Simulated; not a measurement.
# NZnLi, PBE: a self-consistent calculation at fixed positions

Program: an electronic-structure code (development build), plane waves with its own PAW datasets. The cell is strained, with displaced atoms. It was generated, and needn't be a real material.

## Input

Lengths are in Å, energies in eV and positions fractional. Keys for the starting density, mixing and convergence are left out.

```yaml
crystal:
  lattice:
    - [0.054277, 2.436363, 2.474933]
    - [2.393773, 0.010647, 2.518563]
    - [2.355022, 2.441242, 0.049398]
  atoms:
    - { symbol: "N", position: [0.004301, 0.98688, 0.013011] }
    - { symbol: Zn, position: [0.731011, 0.777897, 0.721414] }
    - { symbol: Li, position: [0.256898, 0.261642, 0.277062] }
kpoints:
  mp_grid: { grid: [7, 6, 6], shift: [0.0, 0.5, 0.0] }
magnetization:
  spin_polarized: false
scf:
  occupations: { method: fermi_dirac }
  lower_state_search: "off"
hamiltonian:
  pseudopotentials: { kind: paw }
  xc: pbe
basis:
  ecutwfc: 420
```

## Result

- Free energy: -3908.2615 eV per cell, -1302.7538 eV per atom (its zero depends on the PAW datasets)
- Energy extrapolated to zero smearing: -3908.2615 eV per cell
- Valence electrons: 20
- k-points at the start of the run: 126
- Spin: not polarised

Electrons near each atom are the smooth valence density's integral over a sphere (radii in Å: N 1.02, Zn 1.40, Li 1.40). The spheres may overlap, only waves up to 11 Å⁻¹ are summed, and the values aren't ionic charges.

| Atom | Electrons |
|---|---|
| N 1 | 4.89 |
| Zn 2 | 11.86 |
| Li 3 | 3.89 |

Long-wave Fourier components of the smooth valence density, as the integral over the cell of the density times exp(-iG·r), in electrons:

| h k l | d, Å | Re | Im |
|---|---|---|---|
| 1 1 1 | 2.834 | 4.87 | -6.41 |
| 0 1 0 | 2.817 | 4.58 | 6.45 |
| 0 0 1 | 2.757 | 1.49 | 5.86 |
| 1 0 0 | 2.749 | 2.20 | 6.07 |
| 1 1 0 | 2.471 | -6.33 | 0.78 |
| 1 0 1 | 2.433 | -5.96 | -2.13 |
| 0 1 1 | 2.346 | -6.20 | 0.37 |
| 2 1 1 | 1.736 | 8.26 | 0.85 |
| 1 2 1 | 1.735 | 8.40 | -0.69 |
| 0 1 -1 | 1.732 | 8.08 | -1.60 |
| 1 1 2 | 1.694 | 7.86 | 0.92 |
| 1 -1 0 | 1.683 | 7.93 | 1.49 |
| 1 0 -1 | 1.669 | 8.07 | -0.09 |
| 2 2 1 | 1.499 | 0.16 | 3.75 |

This state isn't known to be the ground state.
